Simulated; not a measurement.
# Ge4Cu2Fe4, PBE: a self-consistent calculation at fixed positions

Program: an electronic-structure code (development build), plane waves with its own PAW datasets. The cell is strained, with displaced atoms. It was generated, and needn't be a real material.

## Input

Lengths are in Å, energies in eV and positions fractional. Keys for the starting density, mixing and convergence are left out.

```yaml
crystal:
  lattice:
    - [4.771847, -0.006693, -0.052837]
    - [-0.005338, 3.875216, 0.052724]
    - [-0.071931, 0.090003, 6.774861]
  atoms:
    - { symbol: Ge, position: [0.232518, 0.512419, 0.806424] }
    - { symbol: Ge, position: [0.757579, 0.494187, 0.205651] }
    - { symbol: Cu, position: [0.000585, 0.00726, 0.011885] }
    - { symbol: Cu, position: [0.494829, 0.988876, 0.001637] }
    - { symbol: Fe, position: [0.260514, 0.473691, 0.155805] }
    - { symbol: Fe, position: [0.757489, 0.49943, 0.840627] }
    - { symbol: Fe, position: [0.012213, 0.495645, 0.494771] }
    - { symbol: Fe, position: [0.498116, 0.521978, 0.500414] }
    - { symbol: Ge, position: [0.267027, 0.007847, 0.379062] }
    - { symbol: Ge, position: [0.749902, 0.018308, 0.626238] }
kpoints:
  mp_grid: { grid: [4, 5, 3], shift: [0.5, 0.0, 0.0] }
magnetization:
  spin_polarized: false
scf:
  occupations: { method: fermi_dirac, width: 0.0211 }
  lower_state_search: "off"
hamiltonian:
  pseudopotentials: { kind: paw }
  xc: pbe
basis:
  ecutwfc: 420
```

## Result

- Free energy: -48352.2012 eV per cell, -4835.2201 eV per atom (its zero depends on the PAW datasets)
- Energy extrapolated to zero smearing: -48352.1920 eV per cell
- Valence electrons: 158
- k-points at the start of the run: 30
- Spin: not polarised

Electrons near each atom are the smooth valence density's integral over a sphere (radii in Å: Ge 1.40, Cu 1.40, Fe 1.40). The spheres may overlap, only waves up to 11 Å⁻¹ are summed, and the values aren't ionic charges.

| Atom | Electrons |
|---|---|
| Ge 1 | 13.41 |
| Ge 2 | 13.41 |
| Cu 3 | 19.03 |
| Cu 4 | 18.98 |
| Fe 5 | 16.31 |
| Fe 6 | 16.28 |
| Fe 7 | 16.41 |
| Fe 8 | 16.42 |
| Ge 9 | 13.38 |
| Ge 10 | 13.29 |

Long-wave Fourier components of the smooth valence density, as its integral over the cell times exp(-iG·r), in electrons:

| h k l | d, Å | Re | Im |
|---|---|---|---|
| 0 0 1 | 6.772 | 12.0 | -1.79 |
| 1 0 0 | 4.771 | 0.29 | -1.70 |
| 1 0 -1 | 3.941 | 17.7 | -1.42 |
| 0 1 0 | 3.874 | -19.7 | -1.73 |
| 1 0 1 | 3.861 | -15.0 | 0.94 |
| 0 1 1 | 3.402 | 18.3 | -1.51 |
| 0 0 2 | 3.386 | 29.0 | -0.81 |
| 0 1 -1 | 3.325 | 22.8 | -0.02 |
| 1 -1 0 | 3.011 | -2.30 | 3.64 |
| 1 1 0 | 3.004 | -2.53 | -3.12 |
| 1 0 -2 | 2.790 | -10.5 | -3.03 |
| 1 -1 -1 | 2.787 | 13.6 | 3.62 |
| 1 1 1 | 2.753 | -12.7 | 1.32 |
| 1 1 -1 | 2.739 | 11.4 | -1.78 |

This state isn't known to be the ground state.
